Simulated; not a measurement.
# Pt3Na, PBE: a self-consistent calculation at fixed positions

Program: an electronic-structure code (development build), plane waves with its own PAW datasets. The cell is a known structure type with other elements put in, then strained and with its atoms displaced. It was generated, and needn't be a real material.

## Input

Lengths are in Å, energies in eV and positions fractional. Keys for the starting density, mixing and convergence are left out.

```yaml
crystal:
  lattice:
    - [3.936116, 0.025051, 0.095256]
    - [0.025051, 4.090184, -0.003384]
    - [0.095256, -0.003384, 3.948494]
  atoms:
    - { symbol: Pt, position: [0.031466, 0.504277, 0.447905] }
    - { symbol: Pt, position: [0.554929, 0.024338, 0.523366] }
    - { symbol: Pt, position: [0.533795, 0.541418, 0.97055] }
    - { symbol: Na, position: [0.968578, 0.995827, 0.0026] }
kpoints:
  mp_grid: { grid: [5, 5, 5], shift: [0.5, 0.0, 0.0] }
magnetization:
  spin_polarized: false
scf:
  occupations: { method: fermi_dirac }
  lower_state_search: "off"
hamiltonian:
  pseudopotentials: { kind: paw }
  xc: pbe
basis:
  ecutwfc: 420
```

## Result

- Free energy: -39055.1855 eV per cell, -9763.7964 eV per atom (its zero depends on the PAW datasets)
- Energy extrapolated to zero smearing: -39055.1379 eV per cell
- Valence electrons: 63
- k-points at the start of the run: 63
- Spin: not polarised

Electrons near each atom are the smooth valence density's integral over a sphere (radii in Å: Pt 1.40, Na 1.40). The spheres may overlap, only waves up to 11 Å⁻¹ are summed, and the values aren't ionic charges.

| Atom | Electrons |
|---|---|
| Pt 1 | 16.94 |
| Pt 2 | 16.95 |
| Pt 3 | 16.98 |
| Na 4 | 8.94 |

Long-wave Fourier components of the smooth valence density, as its integral over the cell times exp(-iG·r), in electrons:

| h k l | d, Å | Re | Im |
|---|---|---|---|
| 0 1 0 | 4.090 | -5.74 | 1.98 |
| 0 0 1 | 3.945 | -5.24 | 0.00 |
| 1 0 0 | 3.932 | -5.15 | 6.13 |
| 1 0 1 | 2.855 | -5.05 | -4.77 |
| 1 1 0 | 2.853 | -3.60 | 3.98 |
| 0 1 -1 | 2.842 | -3.43 | 1.21 |
| 0 1 1 | 2.836 | -3.74 | 6.90 |
| 1 -1 0 | 2.817 | -3.48 | 5.28 |
| 1 0 -1 | 2.720 | -1.69 | 8.14 |
| 1 1 1 | 2.349 | 28.3 | -5.19 |
| 1 -1 1 | 2.333 | 29.3 | 1.34 |
| 1 1 -1 | 2.276 | 25.8 | -10.2 |
| 1 -1 -1 | 2.254 | 27.8 | -4.03 |
| 0 2 0 | 2.045 | 24.1 | -5.38 |

This state isn't known to be the ground state.
